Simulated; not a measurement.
# Ni2Tb6, r2SCAN +U: a self-consistent calculation at fixed positions

Program: an electronic-structure code (development build), plane waves with its own PAW datasets. The cell is a known structure type with other elements put in, at an estimated volume. It was generated, and needn't be a real material.

## Input

Lengths are in Å, energies in eV and positions fractional. Keys for the starting density, mixing and convergence are left out.

```yaml
crystal:
  lattice:
    - [4.5015296, 0.0, 0.0]
    - [0.0, 9.0030592, 0.0]
    - [0.0, 0.0, 4.55995118]
  atoms:
    - { symbol: Ni, position: [0.0, 0.0, 0.0], spin: 2.0 }
    - { symbol: Ni, position: [0.0, 0.5, 0.0], spin: 2.0 }
    - { symbol: Tb, position: [0.0, 0.25, 0.5], spin: 6.0 }
    - { symbol: Tb, position: [0.0, 0.75, 0.5], spin: 6.0 }
    - { symbol: Tb, position: [0.5, 0.0, 0.5], spin: 6.0 }
    - { symbol: Tb, position: [0.5, 0.5, 0.5], spin: 6.0 }
    - { symbol: Tb, position: [0.5, 0.25, 0.0], spin: 6.0 }
    - { symbol: Tb, position: [0.5, 0.75, 0.0], spin: 6.0 }
kpoints:
  mp_grid: { grid: [4, 2, 4], shift: [0.5, 0.5, 0.5] }
magnetization:
  spin_polarized: true
scf:
  occupations: { method: methfessel_paxton, width: 0.0638 }
hamiltonian:
  pseudopotentials: { kind: paw }
  xc: r2scan
  hubbard:
    projectors: all-electron-ortho-atomic
    sites:
      - { species: Ni, l: d, u_eff: 1.73 }
      - { species: Tb, l: f, u_eff: 5.95 }
basis:
  ecutwfc: 500
```

## Result

- Free energy: -71428.0460 eV per cell, -8928.5057 eV per atom (its zero depends on the PAW datasets)
- Energy extrapolated to zero smearing: -71428.0470 eV per cell
- Valence electrons: 150
- k-points at the start of the run: 16 (the crystal's symmetry wasn't imposed)
- Spin: collinear
- Total spin moment of the cell: about 41.5 μB

Electrons near each atom are the smooth valence density's integral over a sphere (radii in Å: Ni 1.38, Tb 1.40). The spheres may overlap, only waves up to 11 Å⁻¹ are summed, and the values aren't ionic charges. The spin moments are the program's own, from other spheres that don't overlap.

| Atom | Electrons | Spin moment, μB |
|---|---|---|
| Ni 1 | 17.46 | 0.16 |
| Ni 2 | 17.46 | 0.16 |
| Tb 3 | 16.90 | 6.52 |
| Tb 4 | 16.90 | 6.52 |
| Tb 5 | 16.90 | 6.52 |
| Tb 6 | 16.90 | 6.52 |
| Tb 7 | 16.89 | 6.50 |
| Tb 8 | 16.89 | 6.50 |

Long-wave Fourier components of the smooth valence density, as its integral over the cell times exp(-iG·r), in electrons:

| h k l | d, Å | Re | Im |
|---|---|---|---|
| 0 0 1 | 4.560 | 2.17 | 0.00 |
| 0 2 0 | 4.502 | 2.26 | 0.00 |
| 1 0 0 | 4.502 | 2.26 | 0.00 |
| 0 2 1 | 3.204 | 4.29 | 0.00 |
| 0 2 -1 | 3.204 | 4.29 | 0.00 |
| 1 0 1 | 3.204 | 4.29 | 0.00 |
| 1 0 -1 | 3.204 | 4.29 | 0.00 |
| 1 2 0 | 3.183 | 4.33 | 0.00 |
| 1 -2 0 | 3.183 | 4.33 | 0.00 |
| 1 2 1 | 2.610 | 86.2 | 0.00 |
| 1 2 -1 | 2.610 | 86.2 | 0.00 |
| 1 -2 1 | 2.610 | 86.2 | 0.00 |
| 1 -2 -1 | 2.610 | 86.2 | 0.00 |
| 0 0 2 | 2.280 | 76.6 | 0.00 |

This state isn't known to be the ground state. An open f shell has many self-consistent states, and a run often ends in a higher one.
